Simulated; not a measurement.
# F6Li2Lu2, LDA with spin-orbit coupling: a self-consistent calculation at fixed positions

Program: an electronic-structure code (development build), plane waves with its own PAW datasets. The cell is a known structure type with other elements put in, at an estimated volume. It was generated, and needn't be a real material.

## Input

Lengths are in Å, energies in eV and positions fractional. Keys for the starting density, mixing and convergence are left out.

```yaml
crystal:
  lattice:
    - [2.863598, 4.959891, 0.0]
    - [-2.863598, 4.959891, 0.0]
    - [0.0, -3.306594, 5.145269]
  atoms:
    - { symbol: F, position: [0.12973, 0.38053, 0.24999] }
    - { symbol: F, position: [0.73973, 0.12973, 0.24999] }
    - { symbol: F, position: [0.38053, 0.73973, 0.24999] }
    - { symbol: F, position: [0.23973, 0.88053, 0.74999] }
    - { symbol: F, position: [0.88053, 0.62973, 0.74999] }
    - { symbol: F, position: [0.62973, 0.23973, 0.74999] }
    - { symbol: Li, position: [0.3014, 0.3014, 0.9042] }
    - { symbol: Li, position: [0.8014, 0.8014, 0.4042] }
    - { symbol: Lu, position: [0.0198, 0.0198, 0.0594] }
    - { symbol: Lu, position: [0.5198, 0.5198, 0.5594] }
kpoints:
  mp_grid: { grid: [4, 4, 4], shift: [0.0, 0.0, 0.0] }
magnetization:
  noncollinear: true
  spin_orbit: true
scf:
  occupations: { method: cold, width: 0.0144 }
hamiltonian:
  pseudopotentials: { kind: paw_fr }
  xc: lda
basis:
  ecutwfc: 420
```

## Result

- Free energy: -34197.2581 eV per cell, -3419.7258 eV per atom (its zero depends on the PAW datasets)
- Energy extrapolated to zero smearing: -34197.2579 eV per cell
- Valence electrons: 98
- k-points at the start of the run: 13
- Spin: spinor wavefunctions, with every site's spin moment under 0.01 μB

Electrons near each atom are the smooth valence density's integral over a sphere (radii in Å: F 0.96, Li 1.40, Lu 1.40). The spheres may overlap, only waves up to 11 Å⁻¹ are summed, and the values aren't ionic charges.

| Atom | Electrons |
|---|---|
| F 1 | 6.70 |
| F 2 | 6.70 |
| F 3 | 6.70 |
| F 4 | 6.70 |
| F 5 | 6.70 |
| F 6 | 6.70 |
| Li 7 | 2.53 |
| Li 8 | 2.53 |
| Lu 9 | 23.02 |
| Lu 10 | 23.02 |

Long-wave Fourier components of the smooth valence density, as its integral over the cell times exp(-iG·r), in electrons:

| h k l | d, Å | Re | Im |
|---|---|---|---|
| 0 1 -1 | 4.173 | 40.3 | 5.98 |
| 1 0 -1 | 4.173 | 40.3 | 5.98 |
| 1 1 0 | 4.173 | 40.3 | -5.98 |
| 1 1 -2 | 3.046 | 26.8 | 18.7 |
| 0 1 1 | 3.046 | 26.8 | -18.7 |
| 1 0 1 | 3.046 | 26.8 | -18.7 |
| 1 2 -1 | 2.864 | 22.0 | 0.00 |
| 2 1 -1 | 2.864 | 22.0 | 0.00 |
| 1 -1 0 | 2.864 | 22.0 | 0.00 |
| 0 0 2 | 2.573 | -5.64 | -18.1 |
| 1 2 -2 | 2.502 | -23.5 | 0.02 |
| 2 1 -2 | 2.502 | 23.5 | -0.02 |
| 1 2 0 | 2.502 | 23.5 | 0.02 |
| 1 -1 1 | 2.502 | 23.5 | 0.02 |

This state isn't known to be the ground state.
